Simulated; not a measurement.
# Cl2N8As2H4, PBE: a self-consistent calculation at fixed positions

Program: an electronic-structure code (development build), plane waves with its own PAW datasets. The cell is a known structure type with other elements put in, at an estimated volume. It was generated, and needn't be a real material.

## Input

Lengths are in Å, energies in eV and positions fractional. Keys for the starting density, mixing and convergence are left out.

```yaml
crystal:
  lattice:
    - [6.755194, 0.0, 0.0]
    - [0.0, 6.473401, 0.0]
    - [-0.094651, 0.0, 4.841609]
  atoms:
    - { symbol: Cl, position: [0.2414, 0.25, 0.8378] }
    - { symbol: Cl, position: [0.7586, 0.75, 0.1622] }
    - { symbol: "N", position: [0.4494, 0.75, 0.6683] }
    - { symbol: "N", position: [0.5506, 0.25, 0.3317] }
    - { symbol: As, position: [0.2373, 0.75, 0.5088] }
    - { symbol: As, position: [0.7627, 0.25, 0.4912] }
    - { symbol: "N", position: [0.0641, 0.75, 0.7567] }
    - { symbol: "N", position: [0.9359, 0.25, 0.2433] }
    - { symbol: "N", position: [0.1987, 0.5448, 0.3086] }
    - { symbol: "N", position: [0.8013, 0.0448, 0.6914] }
    - { symbol: "N", position: [0.8013, 0.4552, 0.6914] }
    - { symbol: "N", position: [0.1987, 0.9552, 0.3086] }
    - { symbol: H, position: [0.0, 0.0, 0.0] }
    - { symbol: H, position: [0.0, 0.5, 0.0] }
    - { symbol: H, position: [0.2736, 0.25, 0.3535] }
    - { symbol: H, position: [0.7264, 0.75, 0.6465] }
kpoints:
  mp_grid: { grid: [3, 3, 4], shift: [0.5, 0.5, 0.5] }
magnetization:
  spin_polarized: false
scf:
  occupations: { method: fermi_dirac }
  lower_state_search: "off"
hamiltonian:
  pseudopotentials: { kind: paw }
  xc: pbe
basis:
  ecutwfc: 420
```

## Result

- Free energy: -14968.3006 eV per cell, -935.5188 eV per atom (its zero depends on the PAW datasets)
- Energy extrapolated to zero smearing: -14967.9753 eV per cell
- Valence electrons: 88
- k-points at the start of the run: 12
- Spin: not polarised

Electrons near each atom are the smooth valence density's integral over a sphere (radii in Å: Cl 1.28, N 1.02, As 1.40, H 0.66). The spheres may overlap, only waves up to 11 Å⁻¹ are summed, and the values aren't ionic charges.

| Atom | Electrons |
|---|---|
| Cl 1 | 5.97 |
| Cl 2 | 5.97 |
| N 3 | 4.76 |
| N 4 | 4.76 |
| As 5 | 17.09 |
| As 6 | 17.09 |
| N 7 | 4.62 |
| N 8 | 4.62 |
| N 9 | 4.68 |
| N 10 | 4.68 |
| N 11 | 4.68 |
| N 12 | 4.68 |
| H 13 | 0.33 |
| H 14 | 0.33 |
| H 15 | 0.33 |
| H 16 | 0.33 |

Long-wave Fourier components of the smooth valence density, as its integral over the cell times exp(-iG·r), in electrons:

| h k l | d, Å | Re | Im |
|---|---|---|---|
| 1 0 0 | 6.754 | 9.68 | 0.00 |
| 0 0 1 | 4.842 | -28.3 | 0.00 |
| 1 1 0 | 4.673 | 22.8 | 0.00 |
| 1 -1 0 | 4.673 | -22.8 | 0.00 |
| 1 0 -1 | 3.972 | 2.46 | 0.00 |
| 1 0 1 | 3.899 | 1.38 | 0.00 |
| 0 1 1 | 3.877 | -4.96 | 0.00 |
| 0 1 -1 | 3.877 | 4.96 | 0.00 |
| 1 1 -1 | 3.385 | -28.0 | 0.00 |
| 1 -1 -1 | 3.385 | 28.0 | 0.00 |
| 2 0 0 | 3.377 | -29.4 | 0.00 |
| 1 1 1 | 3.340 | -25.7 | 0.00 |
| 1 -1 1 | 3.340 | 25.7 | 0.00 |
| 0 2 0 | 3.237 | -30.3 | 0.00 |

This state isn't known to be the ground state.
